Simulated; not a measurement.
# C2Y2, BLYP: a self-consistent calculation at fixed positions

Program: an electronic-structure code (development build), plane waves with its own PAW datasets. The cell is a known structure type with other elements put in, at an estimated volume. It was generated, and needn't be a real material.

## Input

Lengths are in Å, energies in eV and positions fractional. Keys for the starting density, mixing and convergence are left out.

```yaml
crystal:
  lattice:
    - [0.0, 3.872535, 0.0]
    - [3.688567, -1.936267, 0.0]
    - [2.511583, 1.936267, -7.285149]
  atoms:
    - { symbol: C, position: [0.5, 0.75, 0.75] }
    - { symbol: C, position: [0.5, 0.25, 0.25] }
    - { symbol: "Y", position: [0.0, 0.0, 0.0] }
    - { symbol: "Y", position: [0.0, 0.5, 0.5] }
kpoints:
  mp_grid: { grid: [6, 5, 3], shift: [0.0, 0.5, 0.0] }
magnetization:
  spin_polarized: false
scf:
  occupations: { method: fermi_dirac }
  lower_state_search: "off"
hamiltonian:
  pseudopotentials: { kind: paw }
  xc: blyp
basis:
  ecutwfc: 420
```

## Result

- Free energy: -8222.7017 eV per cell, -2055.6754 eV per atom (its zero depends on the PAW datasets)
- Energy extrapolated to zero smearing: -8222.6269 eV per cell
- Valence electrons: 30
- k-points at the start of the run: 46
- Spin: not polarised

Electrons near each atom are the smooth valence density's integral over a sphere (radii in Å: C 1.06, Y 1.40). The spheres may overlap, only waves up to 11 Å⁻¹ are summed, and the values aren't ionic charges.

| Atom | Electrons |
|---|---|
| C 1 | 3.25 |
| C 2 | 3.25 |
| Y 3 | 8.60 |
| Y 4 | 8.60 |

Long-wave Fourier components of the smooth valence density, as its integral over the cell times exp(-iG·r), in electrons:

| h k l | d, Å | Re | Im |
|---|---|---|---|
| 0 0 2 | 3.643 | 6.77 | 0.00 |
| 0 1 1 | 3.641 | 6.76 | 0.00 |
| 1 0 0 | 3.188 | 6.00 | 0.00 |
| 1 -1 1 | 3.188 | 6.00 | 0.00 |
| 1 0 2 | 3.010 | 15.3 | 0.00 |
| 1 -1 -1 | 3.010 | 15.3 | 0.00 |
| 0 1 -1 | 2.809 | 13.7 | 0.00 |
| 0 1 3 | 2.392 | 10.9 | 0.00 |
| 1 0 -2 | 2.054 | 8.22 | 0.00 |
| 1 -1 3 | 2.054 | 8.22 | 0.00 |
| 1 1 1 | 2.053 | 8.23 | 0.00 |
| 1 -2 0 | 2.053 | 8.21 | 0.00 |
| 2 -1 1 | 1.936 | 7.56 | 0.00 |
| 1 0 4 | 1.913 | 3.57 | 0.00 |

This state isn't known to be the ground state.
